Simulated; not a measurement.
# H4Sr7N4, revPBE: a self-consistent calculation at fixed positions

Program: an electronic-structure code (development build), plane waves with its own PAW datasets. The cell is a crystal's, with a point defect. It was generated, and needn't be a real material.

## Input

Lengths are in Å, energies in eV and positions fractional. Keys for the starting density, mixing and convergence are left out.

```yaml
crystal:
  lattice:
    - [0.006887, 5.426238, 5.426676]
    - [5.448027, -0.003624, 5.437186]
    - [5.443391, 5.432112, 0.001013]
  atoms:
    - { symbol: H, position: [0.995204, 0.975985, 0.017559] }
    - { symbol: H, position: [0.520681, 0.989007, 0.973645] }
    - { symbol: H, position: [0.934674, 0.000538, 0.511736] }
    - { symbol: H, position: [0.983366, 0.510742, 0.004878] }
    - { symbol: Sr, position: [0.243501, 0.200939, 0.256404] }
    - { symbol: Sr, position: [0.2547, 0.744733, 0.759939] }
    - { symbol: Sr, position: [0.716064, 0.283359, 0.769421] }
    - { symbol: Sr, position: [0.764967, 0.223243, 0.236708] }
    - { symbol: Sr, position: [0.75098, 0.710114, 0.753713] }
    - { symbol: Sr, position: [0.231838, 0.73223, 0.27028] }
    - { symbol: Sr, position: [0.74566, 0.720621, 0.262256] }
    - { symbol: "N", position: [0.504427, 0.486778, 0.497652] }
    - { symbol: "N", position: [0.008512, 0.515881, 0.459551] }
    - { symbol: "N", position: [0.499922, 0.502557, 0.002163] }
    - { symbol: "N", position: [0.500071, 0.024992, 0.486982] }
kpoints:
  mp_grid: { grid: [3, 3, 3], shift: [0.0, 0.0, 0.0] }
magnetization:
  spin_polarized: false
scf:
  occupations: { method: methfessel_paxton, width: 0.0398 }
  lower_state_search: "off"
hamiltonian:
  pseudopotentials: { kind: paw }
  xc: revpbe
total_charge: -1
basis:
  ecutwfc: 420
```

## Result

- Free energy: -26444.1205 eV per cell, -1762.9414 eV per atom (its zero depends on the PAW datasets)
- Energy extrapolated to zero smearing: -26444.1200 eV per cell
- Valence electrons: 95
- k-points at the start of the run: 14
- Spin: not polarised

Electrons near each atom are the smooth valence density's integral over a sphere (radii in Å: H 0.66, Sr 1.40, N 1.02). The spheres may overlap, only waves up to 11 Å⁻¹ are summed, and the values aren't ionic charges.

| Atom | Electrons |
|---|---|
| H 1 | 0.64 |
| H 2 | 0.62 |
| H 3 | 0.64 |
| H 4 | 0.64 |
| Sr 5 | 8.05 |
| Sr 6 | 8.08 |
| Sr 7 | 8.15 |
| Sr 8 | 8.12 |
| Sr 9 | 8.13 |
| Sr 10 | 8.16 |
| Sr 11 | 8.16 |
| N 12 | 4.54 |
| N 13 | 4.61 |
| N 14 | 4.67 |
| N 15 | 4.52 |

Long-wave Fourier components of the smooth valence density, as its integral over the cell times exp(-iG·r), in electrons:

| h k l | d, Å | Re | Im |
|---|---|---|---|
| 0 1 0 | 6.283 | -10.5 | 7.92 |
| 1 1 1 | 6.277 | 9.71 | 7.01 |
| 0 0 1 | 6.276 | -7.38 | -9.59 |
| 1 0 0 | 6.267 | -8.20 | 8.42 |
| 0 1 1 | 5.442 | -7.12 | -4.85 |
| 1 1 0 | 5.431 | 8.01 | -1.35 |
| 1 0 1 | 5.431 | -7.32 | -2.47 |
| 1 2 1 | 3.849 | 4.24 | 1.35 |
| 1 1 2 | 3.845 | -5.49 | 2.65 |
| 0 1 -1 | 3.844 | 5.32 | 2.25 |
| 1 -1 0 | 3.844 | -5.78 | -5.51 |
| 1 0 -1 | 3.840 | 5.60 | 5.08 |
| 2 1 1 | 3.837 | 5.89 | 0.49 |
| 0 2 1 | 3.283 | -12.7 | 5.04 |

This state isn't known to be the ground state.
